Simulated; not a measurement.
# MnCoO2, PBE with spin-orbit coupling: a self-consistent calculation at fixed positions

Program: an electronic-structure code (development build), plane waves with its own PAW datasets. The cell is a known structure type with other elements put in, at an estimated volume. It was generated, and needn't be a real material.

## Input

Lengths are in Å, energies in eV and positions fractional. Keys for the starting density, mixing and convergence are left out.

```yaml
crystal:
  lattice:
    - [1.42510762, 2.46835701, 0.0]
    - [-1.42510762, 2.46835701, 0.0]
    - [0.0, -1.64557168, 5.9709276]
  atoms:
    - { symbol: Mn, position: [0.0, 0.0, 0.0], spin: 4.5, spin_axis: [0.0, -0.26569, 0.96406] }
    - { symbol: Co, position: [0.5, 0.5, 0.5], spin: -3, spin_axis: [0.0, -0.26569, 0.96406] }
    - { symbol: O, position: [0.11215, 0.11215, 0.33645] }
    - { symbol: O, position: [0.88785, 0.88785, 0.66355] }
kpoints:
  mp_grid: { grid: [7, 7, 3], shift: [0.0, 0.0, 0.5] }
magnetization:
  noncollinear: true
  spin_orbit: true
scf:
  occupations: { method: fermi_dirac }
hamiltonian:
  pseudopotentials: { kind: paw_fr }
  xc: pbe
basis:
  ecutwfc: 420
```

## Result

- Free energy: -10158.8882 eV per cell, -2539.7220 eV per atom (its zero depends on the PAW datasets)
- Energy extrapolated to zero smearing: -10158.8608 eV per cell
- Valence electrons: 44
- k-points at the start of the run: 44
- Spin: spinor wavefunctions
- Total spin moment of the cell: about (0.0, -3.8, 0.1) μB

Electrons near each atom are the smooth valence density's integral over a sphere (radii in Å: Mn 1.40, Co 1.39, O 0.95). The spheres may overlap, only waves up to 11 Å⁻¹ are summed, and the values aren't ionic charges. The spin moments are the program's own, under a smooth weight round each atom that overlaps its neighbours', so an atom can show some of a neighbour's spin and they needn't add up to the total.

| Atom | Electrons | Spin moment (x, y, z), μB |
|---|---|---|
| Mn 1 | 14.35 | 0.00, -3.36, 0.11 |
| Co 2 | 17.88 | 0.00, -0.09, 0.00 |
| O 3 | 5.72 | 0.00, -0.15, 0.01 |
| O 4 | 5.72 | 0.00, -0.15, 0.01 |

Long-wave Fourier components of the smooth valence density, as its integral over the cell times exp(-iG·r), in electrons:

| h k l | d, Å | Re | Im |
|---|---|---|---|
| 0 0 1 | 5.971 | -7.83 | 0.00 |
| 0 0 2 | 2.986 | 18.7 | 0.00 |
| 0 1 0 | 2.445 | 3.57 | 0.00 |
| 1 0 0 | 2.445 | 3.57 | 0.00 |
| 1 1 -1 | 2.445 | 3.57 | 0.00 |
| 0 1 -1 | 2.380 | 20.9 | 0.00 |
| 1 0 -1 | 2.380 | 20.9 | 0.00 |
| 1 1 0 | 2.380 | 20.9 | 0.00 |
| 0 1 1 | 2.162 | 12.0 | 0.00 |
| 1 0 1 | 2.162 | 12.0 | 0.00 |
| 1 1 -2 | 2.162 | 12.0 | 0.00 |
| 0 1 -2 | 2.033 | -7.74 | 0.00 |
| 1 0 -2 | 2.033 | -7.74 | 0.00 |
| 1 1 1 | 2.033 | -7.74 | 0.00 |

This state isn't known to be the ground state.
